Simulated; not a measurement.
# EuAu, r2SCAN: a self-consistent calculation at fixed positions

Program: an electronic-structure code (development build), plane waves with its own PAW datasets. The cell is a known structure type with other elements put in, at an estimated volume. It was generated, and needn't be a real material.

## Input

Lengths are in Å, energies in eV and positions fractional. Keys for the starting density, mixing and convergence are left out.

```yaml
crystal:
  lattice:
    - [0.0, 2.928817, 2.928817]
    - [2.928817, 0.0, 2.928817]
    - [2.928817, 2.928817, 0.0]
  atoms:
    - { symbol: Eu, position: [0.0, 0.0, 0.0] }
    - { symbol: Au, position: [0.5, 0.5, 0.5] }
kpoints:
  mp_grid: { grid: [5, 5, 5], shift: [0.0, 0.0, 0.0] }
magnetization:
  spin_polarized: false
scf:
  occupations: { method: fermi_dirac }
  lower_state_search: standard
hamiltonian:
  pseudopotentials: { kind: paw }
  xc: r2scan
basis:
  ecutwfc: 500
```

## Result

- Free energy: -21937.7422 eV per cell, -10968.8711 eV per atom (its zero depends on the PAW datasets)
- Energy extrapolated to zero smearing: -21937.6847 eV per cell
- Valence electrons: 36
- k-points at the start of the run: 63 (the crystal's symmetry wasn't imposed)
- Spin: not polarised

Electrons near each atom are the smooth valence density's integral over a sphere (radii in Å: Eu 1.40, Au 1.40). The spheres may overlap, only waves up to 11 Å⁻¹ are summed, and the values aren't ionic charges.

| Atom | Electrons |
|---|---|
| Eu 1 | 14.78 |
| Au 2 | 18.02 |

Long-wave Fourier components of the smooth valence density, as the integral over the cell of the density times exp(-iG·r), in electrons:

| h k l | d, Å | Re | Im |
|---|---|---|---|
| 0 0 1 | 3.382 | -2.33 | 0.00 |
| 0 1 0 | 3.382 | -2.33 | 0.00 |
| 1 0 0 | 3.382 | -2.33 | 0.00 |
| 1 1 1 | 3.382 | -2.33 | 0.00 |
| 0 1 1 | 2.929 | 20.8 | 0.00 |
| 1 0 1 | 2.929 | 20.8 | 0.00 |
| 1 1 0 | 2.929 | 20.8 | 0.00 |
| 0 1 -1 | 2.071 | 13.7 | 0.00 |
| 1 0 -1 | 2.071 | 13.7 | 0.00 |
| 1 1 2 | 2.071 | 13.7 | 0.00 |
| 1 -1 0 | 2.071 | 13.7 | 0.00 |
| 1 2 1 | 2.071 | 13.7 | 0.00 |
| 2 1 1 | 2.071 | 13.7 | 0.00 |
| 0 1 2 | 1.766 | -0.80 | 0.00 |

This state isn't known to be the ground state. Spin polarisation was switched off, and a magnetic state may lie much lower.
